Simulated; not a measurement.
# Au5Sr, PBE: a self-consistent calculation at fixed positions

Program: an electronic-structure code (development build), plane waves with its own PAW datasets. The cell is a known structure type with other elements put in, at an estimated volume. It was generated, and needn't be a real material.

## Input

Lengths are in Å, energies in eV and positions fractional. Keys for the starting density, mixing and convergence are left out.

```yaml
crystal:
  lattice:
    - [2.832155, 4.905432, 0.0]
    - [-2.832155, 4.905432, 0.0]
    - [0.0, 0.0, 4.610299]
  atoms:
    - { symbol: Au, position: [0.3333, 0.3334, 0.0] }
    - { symbol: Au, position: [0.6666, 0.6667, 0.0] }
    - { symbol: Au, position: [0.5, 0.5, 0.5] }
    - { symbol: Au, position: [0.5, 0.0, 0.5] }
    - { symbol: Au, position: [0.0, 0.5, 0.5] }
    - { symbol: Sr, position: [0.0, 0.0, 0.0] }
kpoints:
  mp_grid: { grid: [4, 4, 4], shift: [0.0, 0.0, 0.5] }
magnetization:
  spin_polarized: false
scf:
  occupations: { method: fermi_dirac }
  lower_state_search: "off"
hamiltonian:
  pseudopotentials: { kind: paw }
  xc: pbe
basis:
  ecutwfc: 420
```

## Result

- Free energy: -69293.4800 eV per cell, -11548.9133 eV per atom (its zero depends on the PAW datasets)
- Energy extrapolated to zero smearing: -69293.4279 eV per cell
- Valence electrons: 105
- k-points at the start of the run: 14
- Spin: not polarised

Electrons near each atom are the smooth valence density's integral over a sphere (radii in Å: Au 1.40, Sr 1.40). The spheres may overlap, only waves up to 11 Å⁻¹ are summed, and the values aren't ionic charges.

| Atom | Electrons |
|---|---|
| Au 1 | 17.87 |
| Au 2 | 17.87 |
| Au 3 | 17.87 |
| Au 4 | 17.87 |
| Au 5 | 17.87 |
| Sr 6 | 7.99 |

Long-wave Fourier components of the smooth valence density, as its integral over the cell times exp(-iG·r), in electrons:

| h k l | d, Å | Re | Im |
|---|---|---|---|
| 0 1 0 | 4.905 | -24.4 | 0.00 |
| 1 0 0 | 4.905 | -24.4 | 0.00 |
| 1 1 0 | 4.905 | -24.4 | 0.00 |
| 0 0 1 | 4.610 | -8.47 | 0.00 |
| 0 1 1 | 3.360 | 5.19 | 0.00 |
| 0 1 -1 | 3.360 | 5.19 | 0.00 |
| 1 0 1 | 3.360 | 5.19 | 0.00 |
| 1 0 -1 | 3.360 | 5.19 | 0.00 |
| 1 1 1 | 3.360 | 5.19 | 0.00 |
| 1 1 -1 | 3.360 | 5.19 | 0.00 |
| 1 -1 0 | 2.832 | 15.3 | 0.01 |
| 1 2 0 | 2.832 | 15.3 | -0.01 |
| 2 1 0 | 2.832 | 15.3 | 0.01 |
| 0 2 0 | 2.453 | 22.4 | 0.01 |

This state isn't known to be the ground state.
